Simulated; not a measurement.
# Sm2Cs2Se6Zn2, PBE: a self-consistent calculation at fixed positions

Program: an electronic-structure code (development build), plane waves with its own PAW datasets. The cell is strained, with displaced atoms. It was generated, and needn't be a real material.

## Input

Lengths are in Å, energies in eV and positions fractional. Keys for the starting density, mixing and convergence are left out.

```yaml
crystal:
  lattice:
    - [4.256272, -0.025136, -0.071791]
    - [2.175347, -7.749912, 0.012647]
    - [0.190062, 0.068422, -11.338686]
  atoms:
    - { symbol: Sm, position: [0.020551, 0.998965, 0.993636] }
    - { symbol: Sm, position: [0.013945, 0.005479, 0.50365] }
    - { symbol: Cs, position: [0.726812, 0.529098, 0.745501] }
    - { symbol: Cs, position: [0.25172, 0.490273, 0.257025] }
    - { symbol: Se, position: [0.384145, 0.247782, 0.931496] }
    - { symbol: Se, position: [0.644523, 0.759519, 0.438734] }
    - { symbol: Se, position: [0.645412, 0.751034, 0.059577] }
    - { symbol: Se, position: [0.389259, 0.231746, 0.566801] }
    - { symbol: Se, position: [0.064551, 0.883495, 0.744377] }
    - { symbol: Se, position: [0.929306, 0.100561, 0.259971] }
    - { symbol: Zn, position: [0.447429, 0.080657, 0.760775] }
    - { symbol: Zn, position: [0.571853, 0.914567, 0.257518] }
kpoints:
  mp_grid: { grid: [5, 3, 2], shift: [0.5, 0.5, 0.0] }
magnetization:
  spin_polarized: false
scf:
  occupations: { method: fermi_dirac }
  lower_state_search: "off"
hamiltonian:
  pseudopotentials: { kind: paw }
  xc: pbe
basis:
  ecutwfc: 420
```

## Result

- Free energy: -67290.3887 eV per cell, -5607.5324 eV per atom (its zero depends on the PAW datasets)
- Energy extrapolated to zero smearing: -67289.5804 eV per cell
- Valence electrons: 170
- k-points at the start of the run: 16
- Spin: not polarised

Electrons near each atom are the smooth valence density's integral over a sphere (radii in Å: Sm 1.40, Cs 1.40, Se 1.40, Zn 1.40). The spheres may overlap, only waves up to 11 Å⁻¹ are summed, and the values aren't ionic charges.

| Atom | Electrons |
|---|---|
| Sm 1 | 13.62 |
| Sm 2 | 13.68 |
| Cs 3 | 6.69 |
| Cs 4 | 6.70 |
| Se 5 | 15.09 |
| Se 6 | 15.09 |
| Se 7 | 15.03 |
| Se 8 | 15.10 |
| Se 9 | 15.10 |
| Se 10 | 15.09 |
| Zn 11 | 11.33 |
| Zn 12 | 11.30 |

Long-wave Fourier components of the smooth valence density, as the integral over the cell of the density times exp(-iG·r), in electrons:

| h k l | d, Å | Re | Im |
|---|---|---|---|
| 0 0 1 | 11.333 | -1.90 | 2.26 |
| 0 1 0 | 7.737 | 59.4 | 2.05 |
| 0 1 -1 | 6.428 | -16.2 | -0.40 |
| 0 1 1 | 6.353 | 11.2 | 0.78 |
| 0 0 2 | 5.667 | 3.40 | 4.28 |
| 0 1 -2 | 4.599 | -3.98 | -2.89 |
| 0 1 2 | 4.544 | -0.25 | 1.87 |
| 1 1 0 | 4.115 | -11.8 | 3.18 |
| 1 0 0 | 4.089 | -8.57 | 2.64 |
| 1 1 1 | 3.905 | -13.1 | 0.81 |
| 1 0 1 | 3.891 | 21.8 | -3.39 |
| 0 2 0 | 3.868 | -5.44 | -2.40 |
| 1 1 -1 | 3.832 | 12.1 | -0.60 |
| 1 0 -1 | 3.803 | -23.8 | 1.18 |

This state isn't known to be the ground state. Spin polarisation was switched off, and a magnetic state may lie much lower.
